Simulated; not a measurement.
# LuBi2O3Br, r2SCAN: a self-consistent calculation at fixed positions

Program: an electronic-structure code (development build), plane waves with its own PAW datasets. The cell is a crystal's, with a point defect. It was generated, and needn't be a real material.

## Input

Lengths are in Å, energies in eV and positions fractional. Keys for the starting density, mixing and convergence are left out.

```yaml
crystal:
  lattice:
    - [3.666442, 0.014638, -0.104665]
    - [0.014638, 3.700272, 0.00369]
    - [-0.248527, 0.008761, 9.000174]
  atoms:
    - { symbol: Lu, position: [0.996637, 0.003979, 0.998299] }
    - { symbol: Bi, position: [0.504514, 0.502713, 0.724347] }
    - { symbol: Bi, position: [0.492874, 0.491696, 0.274339] }
    - { symbol: O, position: [0.514443, 0.004159, 0.852322] }
    - { symbol: O, position: [0.995984, 0.490176, 0.85381] }
    - { symbol: O, position: [0.498256, 0.998132, 0.1452] }
    - { symbol: Br, position: [0.004053, 0.001825, 0.499657] }
kpoints:
  mp_grid: { grid: [5, 5, 2], shift: [0.5, 0.5, 0.0] }
magnetization:
  spin_polarized: false
scf:
  occupations: { method: gaussian, width: 0.0368 }
  lower_state_search: "off"
hamiltonian:
  pseudopotentials: { kind: paw }
  xc: r2scan
total_charge: -2
basis:
  ecutwfc: 500
```

## Result

- Free energy: -44040.5833 eV per cell, -6291.5119 eV per atom (its zero depends on the PAW datasets)
- Energy extrapolated to zero smearing: -44040.5810 eV per cell
- Valence electrons: 82
- k-points at the start of the run: 26
- Spin: not polarised

Electrons near each atom are the smooth valence density's integral over a sphere (radii in Å: Lu 1.40, Bi 1.40, O 0.95, Br 1.40). The spheres may overlap, only waves up to 11 Å⁻¹ are summed, and the values aren't ionic charges.

| Atom | Electrons |
|---|---|
| Lu 1 | 23.24 |
| Bi 2 | 13.14 |
| Bi 3 | 13.11 |
| O 4 | 5.88 |
| O 5 | 5.87 |
| O 6 | 5.84 |
| Br 7 | 6.29 |

Long-wave Fourier components of the smooth valence density, as its integral over the cell times exp(-iG·r), in electrons:

| h k l | d, Å | Re | Im |
|---|---|---|---|
| 0 0 1 | 8.989 | 23.6 | 4.79 |
| 0 0 2 | 4.495 | 0.50 | 5.31 |
| 0 1 0 | 3.700 | 8.72 | -1.25 |
| 1 0 0 | 3.662 | -0.93 | 0.65 |
| 1 0 -1 | 3.460 | 16.0 | -3.19 |
| 0 1 1 | 3.424 | 20.4 | -3.92 |
| 0 1 -1 | 3.419 | 20.9 | 2.72 |
| 1 0 1 | 3.327 | 13.6 | 4.68 |
| 0 0 3 | 2.997 | 8.91 | 2.20 |
| 1 0 -2 | 2.921 | 35.7 | -4.55 |
| 0 1 2 | 2.860 | 33.1 | -3.78 |
| 0 1 -2 | 2.853 | 31.9 | 3.56 |
| 1 0 2 | 2.764 | 33.1 | 4.97 |
| 1 1 0 | 2.613 | 19.0 | 0.24 |

This state isn't known to be the ground state.
